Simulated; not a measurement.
# Pr2Hg2H, a composed functional: a self-consistent calculation at fixed positions

Program: an electronic-structure code (development build), plane waves with its own PAW datasets. The cell is a crystal's, with a point defect. It was generated, and needn't be a real material.

## Input

Lengths are in Å, energies in eV and positions fractional. Keys for the starting density, mixing and convergence are left out.

```yaml
crystal:
  lattice:
    - [3.8, -0.014203, -3.86904]
    - [-0.011892, 3.854798, 0.00231]
    - [3.840404, -0.009582, 3.909444]
  atoms:
    - { symbol: Pr, position: [0.995715, 0.522823, 0.485489], spin: 2.0 }
    - { symbol: Pr, position: [0.505418, 0.482646, 0.023349], spin: 2.0 }
    - { symbol: Hg, position: [0.034647, 0.97249, 0.011199] }
    - { symbol: Hg, position: [0.489414, 0.025198, 0.489725] }
    - { symbol: H, position: [0.232949, 0.032519, 0.248769] }
kpoints:
  mp_grid: { grid: [2, 3, 2], shift: [0, 0, 0] }
magnetization:
  spin_polarized: true
scf:
  occupations: { method: fermi_dirac }
hamiltonian:
  pseudopotentials: { kind: paw }
  xc:
    exchange: pbe
    correlation: pbe
    exx: [{ coeff: 0.246, omega: 0.547 }, { coeff: 0.103 }]
basis:
  ecutwfc: 420
```

## Result

The hybrid ran on the mesh above. Its density was then corrected to a 4×5×4 mesh, by adding the change that a PBE run showed between the two meshes.

- Free energy: -41521.9228 eV per cell, -8304.3846 eV per atom (its zero depends on the PAW datasets)
- Energy extrapolated to zero smearing: -41521.9021 eV per cell
- Valence electrons: 67
- k-points at the start of the run: 8
- Spin: collinear
- Total spin moment of the cell: about 5.2 μB

Electrons near each atom are the smooth valence density's integral over a sphere (radii in Å: Pr 1.40, Hg 1.40, H 0.66). The spheres may overlap, only waves up to 11 Å⁻¹ are summed, and the values aren't ionic charges. The spin moments are the program's own, from other spheres that don't overlap.

| Atom | Electrons | Spin moment, μB |
|---|---|---|
| Pr 1 | 10.35 | 2.08 |
| Pr 2 | 10.36 | 2.07 |
| Hg 3 | 18.81 | 0.01 |
| Hg 4 | 18.73 | 0.01 |
| H 5 | 0.71 | -0.01 |

Long-wave Fourier components of the smooth valence density, as its integral over the cell times exp(-iG·r), in electrons:

| h k l | d, Å | Re | Im |
|---|---|---|---|
| 0 0 1 | 5.479 | -0.06 | -5.44 |
| 1 0 0 | 5.422 | -0.28 | -5.07 |
| 1 0 -1 | 3.889 | 15.5 | -2.47 |
| 0 1 0 | 3.855 | 15.3 | 0.31 |
| 1 0 1 | 3.820 | 13.6 | -1.90 |
| 0 1 -1 | 3.158 | 0.12 | 3.72 |
| 1 -1 0 | 3.150 | -0.42 | -10.3 |
| 0 1 1 | 3.147 | -0.16 | 1.89 |
| 1 1 0 | 3.134 | -0.02 | 1.18 |
| 0 0 2 | 2.740 | 31.5 | -0.65 |
| 1 -1 -1 | 2.740 | 32.4 | -1.20 |
| 1 1 -1 | 2.736 | 32.7 | -1.49 |
| 1 -1 1 | 2.722 | 29.8 | -2.15 |
| 2 0 0 | 2.711 | 30.5 | -3.50 |

This state isn't known to be the ground state. An open f shell has many self-consistent states, and a run often ends in a higher one.
